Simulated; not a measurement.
# Ce2Cr2As2O2, a composed functional: a self-consistent calculation at fixed positions

Program: an electronic-structure code (development build), plane waves with its own PAW datasets. The cell is a known structure type with other elements put in, then strained and with its atoms displaced. It was generated, and needn't be a real material.

## Input

Lengths are in Å, energies in eV and positions fractional. Keys for the starting density, mixing and convergence are left out.

```yaml
crystal:
  lattice:
    - [4.168618, 0.007928, 0.074381]
    - [0.007928, 4.066822, 0.080978]
    - [0.165398, 0.180069, 9.196521]
  atoms:
    - { symbol: Ce, position: [0.251647, 0.241894, 0.121874] }
    - { symbol: Ce, position: [0.762151, 0.741315, 0.864123] }
    - { symbol: Cr, position: [0.728377, 0.252115, 0.504728] }
    - { symbol: Cr, position: [0.240302, 0.753162, 0.498333] }
    - { symbol: As, position: [0.248935, 0.250831, 0.651668] }
    - { symbol: As, position: [0.777118, 0.747402, 0.32813] }
    - { symbol: O, position: [0.73413, 0.22949, 0.992248] }
    - { symbol: O, position: [0.252424, 0.761094, 0.999669] }
kpoints:
  mp_grid: { grid: [4, 5, 2], shift: [0.5, 0.0, 0.5] }
magnetization:
  spin_polarized: false
scf:
  occupations: { method: fermi_dirac }
  lower_state_search: "off"
hamiltonian:
  pseudopotentials: { kind: paw }
  xc: { exchange: { b88: 0.32, pbe: 0.68 }, correlation: pbe }
basis:
  ecutwfc: 420
```

## Result

- Free energy: -30789.0347 eV per cell, -3848.6293 eV per atom (its zero depends on the PAW datasets)
- Energy extrapolated to zero smearing: -30788.7046 eV per cell
- Valence electrons: 94
- k-points at the start of the run: 20
- Spin: not polarised

Electrons near each atom are the smooth valence density's integral over a sphere (radii in Å: Ce 1.40, Cr 1.40, As 1.40, O 0.95). The spheres may overlap, only waves up to 11 Å⁻¹ are summed, and the values aren't ionic charges.

| Atom | Electrons |
|---|---|
| Ce 1 | 9.35 |
| Ce 2 | 9.31 |
| Cr 3 | 13.28 |
| Cr 4 | 13.27 |
| As 5 | 14.29 |
| As 6 | 14.13 |
| O 7 | 5.69 |
| O 8 | 5.69 |

Long-wave Fourier components of the smooth valence density, as its integral over the cell times exp(-iG·r), in electrons:

| h k l | d, Å | Re | Im |
|---|---|---|---|
| 0 0 1 | 9.187 | -15.3 | 0.24 |
| 0 0 2 | 4.593 | 22.1 | -1.38 |
| 1 0 0 | 4.167 | 1.16 | -0.30 |
| 0 1 0 | 4.064 | 0.84 | 0.03 |
| 1 0 1 | 3.847 | 9.09 | -0.36 |
| 0 1 1 | 3.772 | 12.2 | 0.53 |
| 1 0 -1 | 3.745 | -10.1 | 2.27 |
| 0 1 -1 | 3.664 | -10.0 | 1.20 |
| 1 0 2 | 3.142 | -30.1 | -1.41 |
| 0 1 2 | 3.105 | -27.1 | -3.65 |
| 0 0 3 | 3.062 | 3.09 | 4.16 |
| 1 0 -2 | 3.033 | 24.5 | -4.99 |
| 0 1 -2 | 2.986 | 28.2 | -2.52 |
| 1 1 0 | 2.913 | -1.37 | 3.58 |

This state isn't known to be the ground state.
